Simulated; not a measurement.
# O8Ni4Sr4, PBE: a self-consistent calculation at fixed positions

Program: an electronic-structure code (development build), plane waves with its own PAW datasets. The cell is a known structure type with other elements put in, at an estimated volume. It was generated, and needn't be a real material.

## Input

Lengths are in Å, energies in eV and positions fractional. Keys for the starting density, mixing and convergence are left out.

```yaml
crystal:
  lattice:
    - [3.26571811, 0.0, 0.0]
    - [0.0, 5.69307339, 0.0]
    - [0.0, 0.0, 11.08394514]
  atoms:
    - { symbol: O, position: [0.25, 0.249, 0.461] }
    - { symbol: O, position: [0.75, 0.251, 0.961] }
    - { symbol: O, position: [0.75, 0.751, 0.539] }
    - { symbol: O, position: [0.25, 0.749, 0.039] }
    - { symbol: Ni, position: [0.25, 0.796, 0.631] }
    - { symbol: Ni, position: [0.75, 0.704, 0.131] }
    - { symbol: Ni, position: [0.75, 0.204, 0.369] }
    - { symbol: Ni, position: [0.25, 0.296, 0.869] }
    - { symbol: O, position: [0.25, 0.046, 0.745] }
    - { symbol: O, position: [0.75, 0.454, 0.245] }
    - { symbol: O, position: [0.75, 0.954, 0.255] }
    - { symbol: O, position: [0.25, 0.546, 0.755] }
    - { symbol: Sr, position: [0.25, 0.189, 0.131] }
    - { symbol: Sr, position: [0.75, 0.311, 0.631] }
    - { symbol: Sr, position: [0.75, 0.811, 0.869] }
    - { symbol: Sr, position: [0.25, 0.689, 0.369] }
  symmetry: { detect: false, time_reversal: true }
kpoints:
  mp_grid: { grid: [6, 3, 2], shift: [0.0, 0.0, 0.0] }
magnetization:
  spin_polarized: true
scf:
  occupations: { method: fermi_dirac }
  lower_state_search: "off"
hamiltonian:
  pseudopotentials: { kind: paw }
  xc: pbe
basis:
  ecutwfc: 420
```

## Result

- Free energy: -42081.3904 eV per cell, -2630.0869 eV per atom (its zero depends on the PAW datasets)
- Energy extrapolated to zero smearing: -42081.2336 eV per cell
- Valence electrons: 160
- k-points at the start of the run: 20
- Spin: collinear
- Total spin moment of the cell: about 0.0 μB

Electrons near each atom are the smooth valence density's integral over a sphere (radii in Å: O 0.95, Ni 1.38, Sr 1.40). The spheres may overlap, only waves up to 11 Å⁻¹ are summed, and the values aren't ionic charges. The spin moments are the program's own, from other spheres that don't overlap.

| Atom | Electrons | Spin moment, μB |
|---|---|---|
| O 1 | 5.64 | -0.20 |
| O 2 | 5.64 | 0.20 |
| O 3 | 5.64 | -0.20 |
| O 4 | 5.64 | 0.20 |
| Ni 5 | 18.07 | -1.19 |
| Ni 6 | 18.07 | 1.19 |
| Ni 7 | 18.07 | -1.19 |
| Ni 8 | 18.07 | 1.19 |
| O 9 | 5.70 | 0.00 |
| O 10 | 5.70 | 0.00 |
| O 11 | 5.70 | 0.00 |
| O 12 | 5.70 | 0.00 |
| Sr 13 | 8.21 | 0.00 |
| Sr 14 | 8.21 | 0.00 |
| Sr 15 | 8.21 | 0.00 |
| Sr 16 | 8.21 | 0.00 |

Long-wave Fourier components of the smooth valence density, as its integral over the cell times exp(-iG·r), in electrons:

| h k l | d, Å | Re | Im |
|---|---|---|---|
| 0 0 2 | 5.542 | -9.83 | 0.00 |
| 0 1 1 | 5.064 | -5.78 | 0.00 |
| 0 1 -1 | 5.064 | -5.78 | 0.00 |
| 0 1 2 | 3.971 | 43.9 | 0.00 |
| 0 1 -2 | 3.971 | -43.9 | 0.00 |
| 1 0 1 | 3.133 | 40.0 | 0.00 |
| 1 0 -1 | 3.133 | -40.0 | 0.00 |
| 0 1 3 | 3.099 | 8.05 | 0.00 |
| 0 1 -3 | 3.099 | 8.05 | 0.00 |
| 0 2 0 | 2.846 | -59.4 | 0.00 |
| 0 0 4 | 2.771 | -41.4 | 0.00 |
| 0 2 1 | 2.757 | -19.9 | 0.00 |
| 0 2 -1 | 2.757 | 19.9 | 0.00 |
| 1 1 1 | 2.744 | -27.6 | 0.00 |

This state isn't known to be the ground state.
